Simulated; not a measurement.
# AgC, PBE: a self-consistent calculation at fixed positions

Program: an electronic-structure code (development build), plane waves with its own PAW datasets. The cell is a known structure type with other elements put in, at an estimated volume. It was generated, and needn't be a real material.

## Input

Lengths are in Å, energies in eV and positions fractional. Keys for the starting density, mixing and convergence are left out.

```yaml
crystal:
  lattice:
    - [0.0, 2.303207, 2.303207]
    - [2.303207, 0.0, 2.303207]
    - [2.303207, 2.303207, 0.0]
  atoms:
    - { symbol: Ag, position: [0.5, 0.5, 0.5] }
    - { symbol: C, position: [0.0, 0.0, 0.0] }
kpoints:
  mp_grid: { grid: [7, 7, 7], shift: [0.0, 0.0, 0.0] }
magnetization:
  spin_polarized: false
scf:
  occupations: { method: fermi_dirac }
  lower_state_search: "off"
hamiltonian:
  pseudopotentials: { kind: paw }
  xc: pbe
basis:
  ecutwfc: 420
```

## Result

- Free energy: -7837.0610 eV per cell, -3918.5305 eV per atom (its zero depends on the PAW datasets)
- Energy extrapolated to zero smearing: -7837.0372 eV per cell
- Valence electrons: 23
- k-points at the start of the run: 20
- Spin: not polarised

Electrons near each atom are the smooth valence density's integral over a sphere (radii in Å: Ag 1.40, C 1.06). The spheres may overlap, only waves up to 11 Å⁻¹ are summed, and the values aren't ionic charges.

| Atom | Electrons |
|---|---|
| Ag 1 | 18.26 |
| C 2 | 3.46 |

Long-wave Fourier components of the smooth valence density, as its integral over the cell times exp(-iG·r), in electrons:

| h k l | d, Å | Re | Im |
|---|---|---|---|
| 0 0 1 | 2.659 | -9.46 | 0.00 |
| 0 1 0 | 2.659 | -9.46 | 0.00 |
| 1 0 0 | 2.659 | -9.46 | 0.00 |
| 1 1 1 | 2.659 | -9.46 | 0.00 |
| 0 1 1 | 2.303 | 11.4 | 0.00 |
| 1 0 1 | 2.303 | 11.4 | 0.00 |
| 1 1 0 | 2.303 | 11.4 | 0.00 |
| 0 1 -1 | 1.629 | 6.54 | 0.00 |
| 1 0 -1 | 1.629 | 6.54 | 0.00 |
| 1 1 2 | 1.629 | 6.54 | 0.00 |
| 1 2 1 | 1.629 | 6.54 | 0.00 |
| 1 -1 0 | 1.629 | 6.54 | 0.00 |
| 2 1 1 | 1.629 | 6.54 | 0.00 |
| 1 1 -1 | 1.389 | -3.90 | 0.00 |

This state isn't known to be the ground state.
